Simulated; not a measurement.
# Tl2Se4Al2, a composed functional: a self-consistent calculation at fixed positions

Program: an electronic-structure code (development build), plane waves with its own PAW datasets. The cell is strained, with displaced atoms. It was generated, and needn't be a real material.

## Input

Lengths are in Å, energies in eV and positions fractional. Keys for the starting density, mixing and convergence are left out.

```yaml
crystal:
  lattice:
    - [-0.085776, -0.02766, 6.445363]
    - [4.222851, -4.040733, 3.185326]
    - [4.247468, 3.979573, -3.295594]
  atoms:
    - { symbol: Tl, position: [0.251472, 0.999257, 0.003196] }
    - { symbol: Tl, position: [0.753204, 0.994657, 0.002154] }
    - { symbol: Se, position: [0.668543, 0.499233, 0.832557] }
    - { symbol: Se, position: [0.16902, 0.171225, 0.496117] }
    - { symbol: Se, position: [0.331856, 0.498128, 0.165008] }
    - { symbol: Se, position: [0.832736, 0.82807, 0.505766] }
    - { symbol: Al, position: [0.757896, 0.487687, 0.507441] }
    - { symbol: Al, position: [0.258793, 0.49895, 0.502428] }
kpoints:
  mp_grid: { grid: [4, 3, 3], shift: [0.0, 0.5, 0.5] }
magnetization:
  spin_polarized: false
scf:
  occupations: { method: fermi_dirac }
  lower_state_search: "off"
hamiltonian:
  pseudopotentials: { kind: paw }
  xc: { exchange: r2scan, correlation: pbesol }
basis:
  ecutwfc: 500
```

## Result

- Free energy: -45974.2714 eV per cell, -5746.7839 eV per atom (its zero depends on the PAW datasets)
- Energy extrapolated to zero smearing: -45974.2712 eV per cell
- Valence electrons: 96
- k-points at the start of the run: 19
- Spin: not polarised

Electrons near each atom are the smooth valence density's integral over a sphere (radii in Å: Tl 1.40, Se 1.40, Al 1.40). The spheres may overlap, only waves up to 11 Å⁻¹ are summed, and the values aren't ionic charges.

| Atom | Electrons |
|---|---|
| Tl 1 | 11.13 |
| Tl 2 | 11.13 |
| Se 3 | 15.10 |
| Se 4 | 15.08 |
| Se 5 | 15.07 |
| Se 6 | 15.05 |
| Al 7 | 1.97 |
| Al 8 | 1.98 |

Long-wave Fourier components of the smooth valence density, as its integral over the cell times exp(-iG·r), in electrons:

| h k l | d, Å | Re | Im |
|---|---|---|---|
| 0 1 0 | 5.856 | 2.61 | 0.06 |
| 0 0 1 | 5.769 | 3.43 | 0.02 |
| 1 0 -1 | 5.194 | 1.38 | -0.14 |
| 1 1 0 | 5.064 | -1.36 | 0.15 |
| 1 1 -1 | 5.038 | 1.12 | 0.04 |
| 1 0 0 | 4.994 | 0.12 | -0.06 |
| 0 1 1 | 4.234 | -5.56 | -0.10 |
| 0 1 -1 | 3.996 | -4.33 | 0.65 |
| 1 -1 -1 | 3.278 | -34.5 | 0.22 |
| 1 0 -2 | 3.259 | 33.3 | -0.33 |
| 1 2 0 | 3.224 | -34.4 | -0.14 |
| 2 1 -1 | 3.222 | 29.9 | -0.17 |
| 1 1 1 | 3.183 | 34.1 | 0.25 |
| 1 -1 0 | 3.170 | 34.1 | -0.29 |

This state isn't known to be the ground state.
